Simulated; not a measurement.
# PGe, revPBE: a self-consistent calculation at fixed positions

Program: an electronic-structure code (development build), plane waves with its own PAW datasets. The cell matches entry 1528443 of the Crystallography Open Database, at 0.975 times its volume per atom.

## Input

Lengths are in Å, energies in eV and positions fractional. Keys for the starting density, mixing and convergence are left out.

```yaml
crystal:
  lattice:
    - [-1.75716648, 1.75716648, 2.76714055]
    - [1.75716648, -1.75716648, 2.76714055]
    - [1.75716648, 1.75716648, -2.76714055]
  atoms:
    - { symbol: P, position: [0.427, 0.427, 0.0] }
    - { symbol: Ge, position: [0.0, 0.0, 0.0] }
kpoints:
  mp_grid: { grid: [6, 6, 7], shift: [0.5, 0.5, 0.0] }
magnetization:
  spin_polarized: false
scf:
  occupations: { method: fermi_dirac, width: 0.0632 }
  lower_state_search: "off"
hamiltonian:
  pseudopotentials: { kind: paw }
  xc: revpbe
basis:
  ecutwfc: 420
```

## Result

- Free energy: -5056.9021 eV per cell, -2528.4510 eV per atom (its zero depends on the PAW datasets)
- Energy extrapolated to zero smearing: -5056.8986 eV per cell
- Valence electrons: 19
- k-points at the start of the run: 75
- Spin: not polarised

Electrons near each atom are the smooth valence density's integral over a sphere (radii in Å: P 1.39, Ge 1.40). The spheres may overlap, only waves up to 11 Å⁻¹ are summed, and the values aren't ionic charges.

| Atom | Electrons |
|---|---|
| P 1 | 4.70 |
| Ge 2 | 13.10 |

Long-wave Fourier components of the smooth valence density, as its integral over the cell times exp(-iG·r), in electrons:

| h k l | d, Å | Re | Im |
|---|---|---|---|
| 1 0 -1 | 2.967 | 8.02 | -0.77 |
| 0 1 0 | 2.967 | 8.02 | -0.77 |
| 0 1 -1 | 2.967 | 8.02 | -0.77 |
| 1 0 0 | 2.967 | 8.02 | -0.77 |
| 1 1 -1 | 2.767 | 10.1 | 1.18 |
| 1 -1 0 | 2.485 | 9.61 | 0.00 |
| 0 0 1 | 2.485 | 9.61 | 0.00 |
| 1 1 -2 | 1.849 | 6.87 | 0.07 |
| 2 0 -1 | 1.849 | 6.87 | 0.08 |
| 0 2 -1 | 1.849 | 6.87 | 0.08 |
| 1 1 0 | 1.849 | 6.87 | 0.08 |
| 1 -1 -1 | 1.757 | 6.50 | 0.00 |
| 1 -1 1 | 1.757 | 6.50 | 0.00 |
| 1 2 -2 | 1.633 | 6.09 | 0.17 |

This state isn't known to be the ground state.
